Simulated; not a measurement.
# Ti2Se2, PBE0: a self-consistent calculation at fixed positions

Program: an electronic-structure code (development build), plane waves with its own PAW datasets. The cell is a known structure type with other elements put in, at an estimated volume. It was generated, and needn't be a real material.

## Input

Lengths are in Å, energies in eV and positions fractional. Keys for the starting density, mixing and convergence are left out.

```yaml
crystal:
  lattice:
    - [2.102266, 3.641226, 0.0]
    - [-2.102266, 3.641226, 0.0]
    - [0.0, 0.0, 6.857876]
  atoms:
    - { symbol: Ti, position: [0.33333, 0.33334, 0.0], spin: 1.0 }
    - { symbol: Ti, position: [0.66666, 0.66667, 0.5], spin: 1.0 }
    - { symbol: Se, position: [0.33333, 0.33334, 0.385], spin: 0.0 }
    - { symbol: Se, position: [0.66666, 0.66667, 0.885], spin: 0.0 }
kpoints:
  mp_grid: { grid: [3, 3, 2], shift: [0, 0, 0] }
magnetization:
  spin_polarized: true
scf:
  occupations: { method: cold, width: 0.0189 }
hamiltonian:
  pseudopotentials: { kind: paw }
  xc: pbe0
basis:
  ecutwfc: 420
```

## Result

The hybrid ran on the mesh above. Its free energy and density were then corrected to a 5×5×3 mesh, by adding the change that a PBE run showed between the two meshes.

- Free energy: -15943.2852 eV per cell, -3985.8213 eV per atom (its zero depends on the PAW datasets)
- Valence electrons: 56
- k-points at the start of the run: 6
- Spin: collinear
- Total spin moment of the cell: about 4.0 μB

Electrons near each atom are the smooth valence density's integral over a sphere (radii in Å: Ti 1.40, Se 1.40). The spheres may overlap, only waves up to 11 Å⁻¹ are summed, and the values aren't ionic charges. The spin moments are the program's own, from other spheres that don't overlap.

| Atom | Electrons | Spin moment, μB |
|---|---|---|
| Ti 1 | 10.83 | 1.56 |
| Ti 2 | 10.83 | 1.56 |
| Se 3 | 15.29 | -0.02 |
| Se 4 | 15.29 | -0.02 |

Long-wave Fourier components of the smooth valence density, as its integral over the cell times exp(-iG·r), in electrons:

| h k l | d, Å | Re | Im |
|---|---|---|---|
| 0 1 0 | 3.641 | -20.6 | 0.00 |
| 1 0 0 | 3.641 | -20.6 | 0.00 |
| 1 1 0 | 3.641 | -20.6 | 0.00 |
| 0 0 2 | 3.429 | 19.0 | 23.7 |
| 0 1 1 | 3.216 | -13.1 | 1.54 |
| 0 1 -1 | 3.216 | 13.1 | 1.54 |
| 1 0 1 | 3.216 | -13.1 | 1.54 |
| 1 0 -1 | 3.216 | 13.1 | 1.54 |
| 1 1 1 | 3.216 | 13.1 | -1.54 |
| 1 1 -1 | 3.216 | -13.1 | -1.54 |
| 0 1 2 | 2.496 | -7.58 | -9.35 |
| 0 1 -2 | 2.496 | -7.58 | 9.35 |
| 1 0 2 | 2.496 | -7.58 | -9.35 |
| 1 0 -2 | 2.496 | -7.58 | 9.35 |

This state isn't known to be the ground state.
